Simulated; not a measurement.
# TmSe, r2SCAN: a self-consistent calculation at fixed positions

Program: an electronic-structure code (development build), plane waves with its own PAW datasets. The cell is a known structure type with other elements put in, at an estimated volume. It was generated, and needn't be a real material.

## Input

Lengths are in Å, energies in eV and positions fractional. Keys for the starting density, mixing and convergence are left out.

```yaml
crystal:
  lattice:
    - [0.0, 2.808905, 2.808905]
    - [2.808905, 0.0, 2.808905]
    - [2.808905, 2.808905, 0.0]
  atoms:
    - { symbol: Tm, position: [0.0, 0.0, 0.0] }
    - { symbol: Se, position: [0.5, 0.5, 0.5] }
kpoints:
  mp_grid: { grid: [6, 6, 6], shift: [0.0, 0.0, 0.0] }
magnetization:
  spin_polarized: false
scf:
  occupations: { method: fermi_dirac }
  lower_state_search: standard
hamiltonian:
  pseudopotentials: { kind: paw }
  xc: r2scan
basis:
  ecutwfc: 500
```

## Result

- Free energy: -18404.5553 eV per cell, -9202.2776 eV per atom (its zero depends on the PAW datasets)
- Energy extrapolated to zero smearing: -18404.4105 eV per cell
- Valence electrons: 39
- k-points at the start of the run: 112 (the crystal's symmetry wasn't imposed)
- Spin: not polarised

Electrons near each atom are the smooth valence density's integral over a sphere (radii in Å: Tm 1.40, Se 1.40). The spheres may overlap, only waves up to 11 Å⁻¹ are summed, and the values aren't ionic charges.

| Atom | Electrons |
|---|---|
| Tm 1 | 20.95 |
| Se 2 | 15.32 |

Long-wave Fourier components of the smooth valence density, as its integral over the cell times exp(-iG·r), in electrons:

| h k l | d, Å | Re | Im |
|---|---|---|---|
| 0 0 1 | 3.243 | 5.00 | 0.00 |
| 0 1 0 | 3.243 | 5.00 | 0.00 |
| 1 0 0 | 3.243 | 5.00 | 0.00 |
| 1 1 1 | 3.243 | 5.00 | 0.00 |
| 0 1 1 | 2.809 | 25.7 | 0.00 |
| 1 0 1 | 2.809 | 25.7 | 0.00 |
| 1 1 0 | 2.809 | 25.7 | 0.00 |
| 0 1 -1 | 1.986 | 19.3 | 0.00 |
| 1 0 -1 | 1.986 | 19.3 | 0.00 |
| 1 1 2 | 1.986 | 19.3 | 0.00 |
| 1 2 1 | 1.986 | 19.3 | 0.00 |
| 1 -1 0 | 1.986 | 19.3 | 0.00 |
| 2 1 1 | 1.986 | 19.3 | 0.00 |
| 0 1 2 | 1.694 | 3.28 | 0.00 |

This state isn't known to be the ground state.
